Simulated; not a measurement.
# Cu2Si2Sm2, PBE +U: a self-consistent calculation at fixed positions

Program: an electronic-structure code (development build), plane waves with its own PAW datasets. The cell is strained, with displaced atoms. It was generated, and needn't be a real material.

## Input

Lengths are in Å, energies in eV and positions fractional. Keys for the starting density, mixing and convergence are left out.

```yaml
crystal:
  lattice:
    - [4.205653, -0.048429, 0.115273]
    - [-2.144768, 3.458551, -0.112465]
    - [0.211237, -0.116016, 8.057891]
  atoms:
    - { symbol: Cu, position: [0.315248, 0.65395, 0.252477], spin: 1.0 }
    - { symbol: Cu, position: [0.684996, 0.318574, 0.749938], spin: -1.0 }
    - { symbol: Si, position: [0.349117, 0.686769, 0.762208] }
    - { symbol: Si, position: [0.6683, 0.335845, 0.243559] }
    - { symbol: Sm, position: [0.017847, 0.018009, 0.996148], spin: 5.0 }
    - { symbol: Sm, position: [0.000877, 0.006893, 0.48928], spin: -5.0 }
kpoints:
  mp_grid: { grid: [5, 5, 3], shift: [0.0, 0.5, 0.5] }
magnetization:
  spin_polarized: true
scf:
  occupations: { method: gaussian, width: 0.089 }
hamiltonian:
  pseudopotentials: { kind: paw }
  xc: pbe
  hubbard:
    projectors: all-electron-ortho-atomic
    sites:
      - { species: Cu, l: d, u_eff: 3.33 }
      - { species: Sm, l: f, u_eff: 6.13 }
basis:
  ecutwfc: 420
```

## Result

- Free energy: -31010.5246 eV per cell, -5168.4208 eV per atom (its zero depends on the PAW datasets)
- Energy extrapolated to zero smearing: -31010.5182 eV per cell
- Valence electrons: 78
- k-points at the start of the run: 38
- Spin: collinear
- Total spin moment of the cell: about -0.7 μB

Electrons near each atom are the smooth valence density's integral over a sphere (radii in Å: Cu 1.40, Si 1.40, Sm 1.40). The spheres may overlap, only waves up to 11 Å⁻¹ are summed, and the values aren't ionic charges. The spin moments are the program's own, from other spheres that don't overlap.

| Atom | Electrons | Spin moment, μB |
|---|---|---|
| Cu 1 | 18.85 | 0.00 |
| Cu 2 | 18.86 | 0.00 |
| Si 3 | 3.57 | 0.01 |
| Si 4 | 3.51 | 0.01 |
| Sm 5 | 13.62 | 5.12 |
| Sm 6 | 13.89 | -5.79 |

Long-wave Fourier components of the smooth valence density, as the integral over the cell of the density times exp(-iG·r), in electrons:

| h k l | d, Å | Re | Im |
|---|---|---|---|
| 0 0 1 | 8.046 | 0.08 | -0.63 |
| 0 0 2 | 4.023 | -14.7 | 2.69 |
| 1 -1 0 | 3.619 | -0.18 | 2.02 |
| 1 0 0 | 3.547 | 5.85 | -1.06 |
| 0 1 0 | 3.433 | 2.97 | -2.76 |
| 1 -1 1 | 3.379 | 21.6 | -3.12 |
| 1 0 1 | 3.282 | -25.7 | -1.36 |
| 1 -1 -1 | 3.228 | -21.9 | 2.06 |
| 1 0 -1 | 3.211 | 25.0 | -0.28 |
| 0 1 -1 | 3.191 | -23.8 | -2.79 |
| 0 1 1 | 3.124 | 23.2 | 1.27 |
| 1 -1 2 | 2.777 | 33.1 | 0.08 |
| 1 0 2 | 2.701 | 27.9 | 0.27 |
| 0 0 3 | 2.682 | 0.32 | -1.02 |

A later search on this cell and these settings reached a lower state, so the state above isn't the ground state. An open f shell has many self-consistent states, and a run often ends in a higher one.
